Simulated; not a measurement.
# CrKP2S7, r2SCAN: a self-consistent calculation at fixed positions

Program: an electronic-structure code (development build), plane waves with its own PAW datasets. The cell is strained, with displaced atoms. It was generated, and needn't be a real material.

## Input

Lengths are in Å, energies in eV and positions fractional. Keys for the starting density, mixing and convergence are left out.

```yaml
crystal:
  lattice:
    - [4.197924, 4.901842, -0.075686]
    - [4.189493, -4.894353, 0.022556]
    - [0.901326, 0.064771, -6.225142]
  atoms:
    - { symbol: Cr, position: [0.488453, 0.514141, 0.986755] }
    - { symbol: K, position: [0.077315, 0.877002, 0.490908] }
    - { symbol: P, position: [0.010066, 0.332449, 0.931696] }
    - { symbol: P, position: [0.643335, 0.951565, 0.086924] }
    - { symbol: S, position: [0.821133, 0.477982, 0.773763] }
    - { symbol: S, position: [0.535708, 0.182095, 0.245384] }
    - { symbol: S, position: [0.52372, 0.863468, 0.841439] }
    - { symbol: S, position: [0.152014, 0.48804, 0.156138] }
    - { symbol: S, position: [0.316103, 0.37381, 0.725069] }
    - { symbol: S, position: [0.613374, 0.697486, 0.270085] }
    - { symbol: S, position: [0.978023, 0.016522, 0.018632] }
kpoints:
  mp_grid: { grid: [3, 3, 3], shift: [0.0, 0.5, 0.5] }
magnetization:
  spin_polarized: false
scf:
  occupations: { method: fermi_dirac, width: 0.0145 }
  lower_state_search: "off"
hamiltonian:
  pseudopotentials: { kind: paw }
  xc: r2scan
basis:
  ecutwfc: 500
```

## Result

- Free energy: -12788.5482 eV per cell, -1162.5953 eV per atom (its zero depends on the PAW datasets)
- Energy extrapolated to zero smearing: -12788.5419 eV per cell
- Valence electrons: 75
- k-points at the start of the run: 14
- Spin: not polarised

Electrons near each atom are the smooth valence density's integral over a sphere (radii in Å: Cr 1.40, K 1.40, P 1.39, S 1.32). The spheres may overlap, only waves up to 11 Å⁻¹ are summed, and the values aren't ionic charges.

| Atom | Electrons |
|---|---|
| Cr 1 | 13.60 |
| K 2 | 7.80 |
| P 3 | 5.62 |
| P 4 | 6.12 |
| S 5 | 5.55 |
| S 6 | 5.44 |
| S 7 | 5.68 |
| S 8 | 5.55 |
| S 9 | 5.38 |
| S 10 | 5.69 |
| S 11 | 5.61 |

Long-wave Fourier components of the smooth valence density, as the integral over the cell of the density times exp(-iG·r), in electrons:

| h k l | d, Å | Re | Im |
|---|---|---|---|
| 0 1 0 | 6.333 | -10.2 | 2.99 |
| 1 0 0 | 6.325 | -10.1 | -0.06 |
| 0 0 1 | 6.218 | 21.5 | -0.42 |
| 1 -1 0 | 4.897 | 13.4 | 6.46 |
| 1 0 1 | 4.746 | -10.6 | 6.44 |
| 0 1 1 | 4.680 | -9.28 | -9.88 |
| 0 1 -1 | 4.229 | -13.8 | 1.19 |
| 1 0 -1 | 4.177 | -13.4 | 1.55 |
| 1 1 0 | 4.147 | 6.61 | 1.63 |
| 1 -1 1 | 3.886 | 7.73 | 15.7 |
| 1 -1 -1 | 3.810 | 6.47 | 13.9 |
| 1 1 1 | 3.716 | 8.84 | -2.61 |
| 1 1 -1 | 3.234 | -1.78 | -2.34 |
| 0 2 0 | 3.167 | 13.9 | 8.50 |

This state isn't known to be the ground state. Spin polarisation was switched off, and a magnetic state may lie much lower.
